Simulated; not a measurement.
# F6NaCuRh2, PBE +U: a self-consistent calculation at fixed positions

Program: an electronic-structure code (development build), plane waves with its own PAW datasets. The cell is a known structure type with other elements put in, at an estimated volume. It was generated, and needn't be a real material.

## Input

Lengths are in Å, energies in eV and positions fractional. Keys for the starting density, mixing and convergence are left out.

```yaml
crystal:
  lattice:
    - [0.0, 3.784181, 3.784181]
    - [3.784181, 0.0, 3.784181]
    - [3.784181, 3.784181, 0.0]
  atoms:
    - { symbol: F, position: [0.785, 0.215, 0.215] }
    - { symbol: F, position: [0.215, 0.785, 0.215] }
    - { symbol: F, position: [0.215, 0.785, 0.785] }
    - { symbol: F, position: [0.785, 0.215, 0.785] }
    - { symbol: F, position: [0.215, 0.215, 0.785] }
    - { symbol: F, position: [0.785, 0.785, 0.215] }
    - { symbol: Na, position: [0.5, 0.5, 0.5] }
    - { symbol: Cu, position: [0.0, 0.0, 0.0], spin: 1.0 }
    - { symbol: Rh, position: [0.25, 0.25, 0.25], spin: 1.0 }
    - { symbol: Rh, position: [0.75, 0.75, 0.75], spin: 1.0 }
kpoints:
  mp_grid: { grid: [4, 4, 4], shift: [0.0, 0.0, 0.0] }
magnetization:
  spin_polarized: true
scf:
  occupations: { method: fermi_dirac }
hamiltonian:
  pseudopotentials: { kind: paw }
  xc: pbe
  hubbard:
    sites: [{ species: Cu, l: d, u_eff: 3.59 }]
    projectors: all-electron-ortho-atomic
basis:
  ecutwfc: 420
```

## Result

- Free energy: -25752.1895 eV per cell, -2575.2189 eV per atom (its zero depends on the PAW datasets)
- Energy extrapolated to zero smearing: -25752.0213 eV per cell
- Valence electrons: 104
- k-points at the start of the run: 8
- Spin: collinear
- Total spin moment of the cell: about 6.0 μB

Electrons near each atom are the smooth valence density's integral over a sphere (radii in Å: F 0.96, Na 1.40, Cu 1.40, Rh 1.40). The spheres may overlap, only waves up to 11 Å⁻¹ are summed, and the values aren't ionic charges. The spin moments are the program's own, from other spheres that don't overlap.

| Atom | Electrons | Spin moment, μB |
|---|---|---|
| F 1 | 6.89 | 0.14 |
| F 2 | 6.89 | 0.14 |
| F 3 | 6.89 | 0.14 |
| F 4 | 6.89 | 0.14 |
| F 5 | 6.89 | 0.14 |
| F 6 | 6.89 | 0.14 |
| Na 7 | 8.78 | 0.01 |
| Cu 8 | 25.08 | 1.17 |
| Rh 9 | 15.60 | 1.76 |
| Rh 10 | 15.60 | 1.76 |

Eigenvalues of the Hubbard occupation matrices (spin up; spin down):

- Cu 8 3d: 0.99 0.99 0.99 0.99 0.99; 0.44 0.44 0.99 0.99 0.99

Long-wave Fourier components of the smooth valence density, as its integral over the cell times exp(-iG·r), in electrons:

| h k l | d, Å | Re | Im |
|---|---|---|---|
| 0 1 0 | 4.370 | 16.8 | 0.00 |
| 1 0 0 | 4.370 | 16.8 | 0.00 |
| 0 0 1 | 4.370 | 16.8 | 0.00 |
| 1 1 1 | 4.370 | 16.8 | 0.00 |
| 1 1 0 | 3.784 | 11.0 | 0.00 |
| 0 1 1 | 3.784 | 11.0 | 0.00 |
| 1 0 1 | 3.784 | 11.0 | 0.00 |
| 1 -1 0 | 2.676 | 30.9 | 0.00 |
| 0 1 -1 | 2.676 | 30.9 | 0.00 |
| 1 0 -1 | 2.676 | 30.9 | 0.00 |
| 1 2 1 | 2.676 | 30.9 | 0.00 |
| 2 1 1 | 2.676 | 30.9 | 0.00 |
| 1 1 2 | 2.676 | 30.9 | 0.00 |
| 1 2 0 | 2.282 | 4.94 | 0.00 |

A later search on this cell and these settings reached a state 3.2 meV per atom lower, so the state above isn't the ground state.
